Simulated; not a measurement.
# Se6Gd2Sr2Au2, r2SCAN: a self-consistent calculation at fixed positions

Program: an electronic-structure code (development build), plane waves with its own PAW datasets. The cell is a known structure type with other elements put in, then strained and with its atoms displaced. It was generated, and needn't be a real material.

## Input

Lengths are in Å, energies in eV and positions fractional. Keys for the starting density, mixing and convergence are left out.

```yaml
crystal:
  lattice:
    - [4.146485, -0.024253, 0.020025]
    - [2.113652, -6.942267, 0.037126]
    - [-0.050666, 0.041173, -10.611246]
  atoms:
    - { symbol: Se, position: [0.377337, 0.279535, 0.940697] }
    - { symbol: Se, position: [0.644844, 0.691804, 0.47074] }
    - { symbol: Se, position: [0.640978, 0.711836, 0.054831] }
    - { symbol: Se, position: [0.355798, 0.267726, 0.546119] }
    - { symbol: Gd, position: [0.997193, 0.97134, 0.999498] }
    - { symbol: Gd, position: [0.979903, 0.995766, 0.499062] }
    - { symbol: Sr, position: [0.762818, 0.493607, 0.779433] }
    - { symbol: Sr, position: [0.192446, 0.517671, 0.253481] }
    - { symbol: Se, position: [0.031481, 0.847578, 0.75678] }
    - { symbol: Se, position: [0.941017, 0.164679, 0.250389] }
    - { symbol: Au, position: [0.495319, 0.045289, 0.751545] }
    - { symbol: Au, position: [0.568583, 0.892568, 0.232629] }
kpoints:
  mp_grid: { grid: [5, 3, 2], shift: [0.0, 0.5, 0.0] }
magnetization:
  spin_polarized: false
scf:
  occupations: { method: fermi_dirac }
  lower_state_search: standard
hamiltonian:
  pseudopotentials: { kind: paw }
  xc: r2scan
basis:
  ecutwfc: 500
```

## Result

- Free energy: -85000.2631 eV per cell, -7083.3553 eV per atom (its zero depends on the PAW datasets)
- Energy extrapolated to zero smearing: -85000.0931 eV per cell
- Valence electrons: 190
- k-points at the start of the run: 16
- Spin: not polarised

Electrons near each atom are the smooth valence density's integral over a sphere (radii in Å: Se 1.40, Gd 1.40, Sr 1.40, Au 1.40). The spheres may overlap, only waves up to 11 Å⁻¹ are summed, and the values aren't ionic charges.

| Atom | Electrons |
|---|---|
| Se 1 | 15.15 |
| Se 2 | 15.03 |
| Se 3 | 15.44 |
| Se 4 | 15.10 |
| Gd 5 | 15.85 |
| Gd 6 | 15.78 |
| Sr 7 | 7.98 |
| Sr 8 | 7.98 |
| Se 9 | 15.44 |
| Se 10 | 15.10 |
| Au 11 | 18.08 |
| Au 12 | 18.01 |

Long-wave Fourier components of the smooth valence density, as its integral over the cell times exp(-iG·r), in electrons:

| h k l | d, Å | Re | Im |
|---|---|---|---|
| 0 0 1 | 10.611 | 3.16 | 1.87 |
| 0 1 0 | 6.930 | 47.8 | 8.02 |
| 0 1 -1 | 5.822 | -7.07 | -0.40 |
| 0 1 1 | 5.782 | 9.72 | 8.90 |
| 0 0 2 | 5.305 | 1.47 | -0.70 |
| 0 1 -2 | 4.228 | -17.3 | 3.31 |
| 0 1 2 | 4.197 | -4.32 | -5.57 |
| 1 1 0 | 3.985 | -15.4 | 3.87 |
| 1 0 0 | 3.960 | -7.64 | 10.9 |
| 1 1 -1 | 3.745 | 23.4 | 2.86 |
| 1 0 -1 | 3.718 | -14.8 | 4.81 |
| 1 1 1 | 3.717 | -23.2 | 0.88 |
| 1 0 1 | 3.701 | 11.4 | -2.69 |
| 0 0 3 | 3.537 | -15.3 | 3.58 |

This state isn't known to be the ground state.
